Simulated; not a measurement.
# Sr4N5, a composed functional: a self-consistent calculation at fixed positions

Program: an electronic-structure code (development build), plane waves with its own PAW datasets. The system is an isolated atom, molecule or cluster in a periodic box.

## Input

Lengths are in Å, energies in eV and positions fractional. Keys for the starting density, mixing and convergence are left out.

```yaml
crystal:
  lattice:
    - [15.131644, 0.0, 0.0]
    - [0.0, 15.131644, 0.0]
    - [0.0, 0.0, 15.131644]
  atoms:
    - { symbol: Sr, position: [0.5, 0.5, 0.5] }
    - { symbol: "N", position: [0.5, 0.5, 0.668346712] }
    - { symbol: "N", position: [0.5, 0.5, 0.331653288] }
    - { symbol: Sr, position: [0.5, 0.324767429, 0.324638841] }
    - { symbol: Sr, position: [0.324767429, 0.5, 0.675361159] }
    - { symbol: "N", position: [0.324767429, 0.5, 0.507014446] }
    - { symbol: Sr, position: [0.5, 0.675232571, 0.324638841] }
    - { symbol: "N", position: [0.5, 0.324767429, 0.492985554] }
    - { symbol: "N", position: [0.5, 0.675232571, 0.492985554] }
kpoints:
  mp_grid: { grid: [1, 1, 1], shift: [0.0, 0.0, 0.0] }
magnetization:
  spin_polarized: false
scf:
  occupations: { method: fermi_dirac }
  lower_state_search: "off"
hamiltonian:
  pseudopotentials: { kind: paw }
  xc:
    exchange: { pbe: { weight: 1.0, kappa: 0.783, mu: 0.21 } }
    correlation: pbe
basis:
  ecutwfc: 420
```

## Result

- Free energy: -16051.5958 eV per cell, -1783.5106 eV per atom (its zero depends on the PAW datasets)
- Energy extrapolated to zero smearing: -16051.1374 eV per cell
- Valence electrons: 65
- k-points at the start of the run: 1
- Spin: not polarised

Electrons near each atom are the smooth valence density's integral over a sphere (radii in Å: Sr 1.40, N 1.02). The spheres may overlap, only waves up to 11 Å⁻¹ are summed, and the values aren't ionic charges.

| Atom | Electrons |
|---|---|
| Sr 1 | 8.10 |
| N 2 | 4.30 |
| N 3 | 4.42 |
| Sr 4 | 8.02 |
| Sr 5 | 8.02 |
| N 6 | 4.31 |
| Sr 7 | 8.02 |
| N 8 | 4.32 |
| N 9 | 4.32 |

Long-wave Fourier components of the smooth valence density, as its integral over the cell times exp(-iG·r), in electrons:

| h k l | d, Å | Re | Im |
|---|---|---|---|
| 0 0 1 | 15.132 | -43.0 | -8.30 |
| 0 1 0 | 15.132 | -47.5 | 0.00 |
| 1 0 0 | 15.132 | -55.4 | -12.8 |
| 0 1 1 | 10.700 | 31.7 | -0.47 |
| 0 1 -1 | 10.700 | 31.7 | 0.47 |
| 1 0 1 | 10.700 | 43.7 | 20.6 |
| 1 0 -1 | 10.700 | 29.8 | -4.03 |
| 1 1 0 | 10.700 | 38.6 | 12.4 |
| 1 -1 0 | 10.700 | 38.6 | 12.4 |
| 1 1 1 | 8.736 | -32.7 | -11.8 |
| 1 1 -1 | 8.736 | -19.0 | -4.40 |
| 1 -1 1 | 8.736 | -32.7 | -11.8 |
| 1 -1 -1 | 8.736 | -19.0 | -4.40 |
| 0 0 2 | 7.566 | 4.03 | 7.12 |

This state isn't known to be the ground state.
